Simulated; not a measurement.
# GeTiPt, PBE: a self-consistent calculation at fixed positions

Program: an electronic-structure code (development build), plane waves with its own PAW datasets. The cell is a known structure type with other elements put in, then strained and with its atoms displaced. It was generated, and needn't be a real material.

## Input

Lengths are in Å, energies in eV and positions fractional. Keys for the starting density, mixing and convergence are left out.

```yaml
crystal:
  lattice:
    - [-0.044143, 2.876072, 2.933352]
    - [2.957648, -0.038203, 2.927413]
    - [2.939893, 2.852377, -0.020448]
  atoms:
    - { symbol: Ge, position: [0.478705, 0.482727, 0.525428] }
    - { symbol: Ti, position: [0.017274, 0.008935, 0.004617] }
    - { symbol: Pt, position: [0.250436, 0.283122, 0.237647] }
kpoints:
  mp_grid: { grid: [5, 5, 5], shift: [0.5, 0.5, 0.0] }
magnetization:
  spin_polarized: false
scf:
  occupations: { method: fermi_dirac }
  lower_state_search: "off"
hamiltonian:
  pseudopotentials: { kind: paw }
  xc: pbe
basis:
  ecutwfc: 420
```

## Result

- Free energy: -19319.8372 eV per cell, -6439.9457 eV per atom (its zero depends on the PAW datasets)
- Energy extrapolated to zero smearing: -19319.8367 eV per cell
- Valence electrons: 44
- k-points at the start of the run: 63
- Spin: not polarised

Electrons near each atom are the smooth valence density's integral over a sphere (radii in Å: Ge 1.40, Ti 1.40, Pt 1.40). The spheres may overlap, only waves up to 11 Å⁻¹ are summed, and the values aren't ionic charges.

| Atom | Electrons |
|---|---|
| Ge 1 | 13.37 |
| Ti 2 | 11.15 |
| Pt 3 | 17.49 |

Long-wave Fourier components of the smooth valence density, as the integral over the cell of the density times exp(-iG·r), in electrons:

| h k l | d, Å | Re | Im |
|---|---|---|---|
| 1 0 0 | 3.412 | -2.34 | -14.4 |
| 0 1 0 | 3.404 | -4.82 | -13.4 |
| 0 0 1 | 3.376 | -1.28 | -10.6 |
| 1 1 1 | 3.345 | -0.89 | 9.42 |
| 0 1 1 | 2.970 | 6.15 | 0.29 |
| 1 1 0 | 2.941 | 5.94 | 3.34 |
| 1 0 1 | 2.883 | 6.01 | -2.00 |
| 1 0 -1 | 2.099 | 19.2 | 1.23 |
| 1 -1 0 | 2.091 | 19.3 | 1.31 |
| 1 2 1 | 2.080 | 18.6 | -2.08 |
| 0 1 -1 | 2.064 | 18.6 | -0.03 |
| 2 1 1 | 2.053 | 18.5 | -0.78 |
| 1 1 2 | 2.047 | 18.8 | -2.02 |
| 1 -1 -1 | 1.799 | -3.03 | 3.67 |

This state isn't known to be the ground state.
